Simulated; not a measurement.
# Sr3Bi2, a composed functional: a self-consistent calculation at fixed positions

Program: an electronic-structure code (development build), plane waves with its own PAW datasets. The cell is a crystal's, with a point defect. It was generated, and needn't be a real material.

## Input

Lengths are in Å, energies in eV and positions fractional. Keys for the starting density, mixing and convergence are left out.

```yaml
crystal:
  lattice:
    - [0.00179, 4.870226, 0.084554]
    - [4.738067, 0.00179, 0.058434]
    - [2.266824, 2.286816, -9.064828]
  atoms:
    - { symbol: Sr, position: [0.489462, 0.030041, 0.99325] }
    - { symbol: Sr, position: [0.055196, 0.505524, 0.006276] }
    - { symbol: Sr, position: [0.746537, 0.649123, 0.651079] }
    - { symbol: Bi, position: [0.137156, 0.140869, 0.743511] }
    - { symbol: Bi, position: [0.89801, 0.829049, 0.27468] }
kpoints:
  mp_grid: { grid: [3, 3, 1], shift: [0, 0, 0] }
magnetization:
  spin_polarized: false
scf:
  occupations: { method: gaussian, width: 0.2957 }
hamiltonian:
  pseudopotentials: { kind: paw }
  xc: { exchange: pbesol, correlation: pbesol, exx: { coeff: 0.173 } }
basis:
  ecutwfc: 420
```

## Result

The hybrid ran on the mesh above. Its free energy and density were then corrected to a 4×4×2 mesh, by adding the change that a PBEsol run showed between the two meshes.

- Free energy: -35057.8840 eV per cell, -7011.5768 eV per atom (its zero depends on the PAW datasets)
- Valence electrons: 60
- k-points at the start of the run: 5
- Spin: not polarised

Electrons near each atom are the smooth valence density's integral over a sphere (radii in Å: Sr 1.40, Bi 1.40). The spheres may overlap, only waves up to 11 Å⁻¹ are summed, and the values aren't ionic charges.

| Atom | Electrons |
|---|---|
| Sr 1 | 8.11 |
| Sr 2 | 8.11 |
| Sr 3 | 7.99 |
| Bi 4 | 13.05 |
| Bi 5 | 12.84 |

Long-wave Fourier components of the smooth valence density, as its integral over the cell times exp(-iG·r), in electrons:

| h k l | d, Å | Re | Im |
|---|---|---|---|
| 0 0 1 | 9.130 | 9.92 | 7.40 |
| 1 0 0 | 4.744 | 16.1 | 2.07 |
| 1 0 1 | 4.665 | 7.75 | -9.52 |
| 0 1 0 | 4.612 | 8.43 | 5.44 |
| 0 0 2 | 4.565 | -10.7 | -3.62 |
| 0 1 1 | 4.559 | 15.2 | -6.03 |
| 1 0 -1 | 3.866 | -10.3 | -4.56 |
| 0 1 -1 | 3.782 | -11.5 | -3.88 |
| 1 0 2 | 3.741 | -11.0 | -1.31 |
| 0 1 2 | 3.696 | -8.08 | 2.08 |
| 1 1 1 | 3.395 | 13.0 | -0.31 |
| 1 -1 0 | 3.395 | 11.4 | -6.27 |
| 1 1 0 | 3.225 | -16.2 | -0.59 |
| 1 -1 -1 | 3.189 | -12.0 | -1.68 |

This state isn't known to be the ground state.
